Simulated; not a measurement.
# DyAg2In, PBE: a self-consistent calculation at fixed positions

Program: an electronic-structure code (development build), plane waves with its own PAW datasets. The cell is a slab in vacuum. It was generated, and needn't be a real material.

## Input

Lengths are in Å, energies in eV and positions fractional. Keys for the starting density, mixing and convergence are left out.

```yaml
crystal:
  lattice:
    - [4.906692, 0.0, 0.0]
    - [2.452858, 4.249732, 0.0]
    - [0.0, 0.0, 19.68621344]
  atoms:
    - { symbol: Dy, position: [0.32618, 0.174184, 0.56822575] }
    - { symbol: Ag, position: [0.287521, 0.26643, 0.43177425] }
    - { symbol: Ag, position: [0.931946, 0.939878, 0.52414067] }
    - { symbol: In, position: [0.659643, 0.625839, 0.46919648] }
kpoints:
  mp_grid: { grid: [4, 4, 1], shift: [0.0, 0.0, 0.0] }
magnetization:
  spin_polarized: true
scf:
  occupations: { method: fermi_dirac }
hamiltonian:
  pseudopotentials: { kind: paw }
  xc: pbe
efield:
  axis: 3
  dipole_correction: true
basis:
  ecutwfc: 420
```

## Result

- Free energy: -31382.8040 eV per cell, -7845.7010 eV per atom (its zero depends on the PAW datasets)
- Energy extrapolated to zero smearing: -31382.7007 eV per cell
- Valence electrons: 71
- k-points at the start of the run: 10
- Spin: collinear
- Total spin moment of the cell: about 4.5 μB

Electrons near each atom are the smooth valence density's integral over a sphere (radii in Å: Dy 1.40, Ag 1.40, In 1.40). The spheres may overlap, only waves up to 11 Å⁻¹ are summed, and the values aren't ionic charges. The spin moments are the program's own, from other spheres that don't overlap.

| Atom | Electrons | Spin moment, μB |
|---|---|---|
| Dy 1 | 17.87 | 4.45 |
| Ag 2 | 18.04 | 0.00 |
| Ag 3 | 18.13 | 0.00 |
| In 4 | 11.47 | 0.00 |

Long-wave Fourier components of the smooth valence density, as its integral over the cell times exp(-iG·r), in electrons:

| h k l | d, Å | Re | Im |
|---|---|---|---|
| 0 0 1 | 19.686 | -66.2 | 0.72 |
| 0 0 2 | 9.843 | 53.1 | -1.32 |
| 0 0 3 | 6.562 | -35.0 | 1.83 |
| 0 0 4 | 4.922 | 16.1 | -2.31 |
| 0 1 0 | 4.250 | 13.0 | -16.2 |
| 1 0 0 | 4.250 | -1.75 | -13.9 |
| 1 1 0 | 4.249 | -21.1 | 6.80 |
| 0 1 1 | 4.154 | -12.6 | 20.7 |
| 0 1 -1 | 4.154 | -12.1 | 6.84 |
| 1 0 1 | 4.154 | 0.85 | 13.2 |
| 1 0 -1 | 4.154 | 0.90 | 9.80 |
| 1 1 1 | 4.154 | 17.0 | -4.64 |
| 1 1 -1 | 4.154 | 19.8 | -8.05 |
| 0 0 5 | 3.937 | 0.08 | 2.76 |

This state isn't known to be the ground state. An open f shell has many self-consistent states, and a run often ends in a higher one.
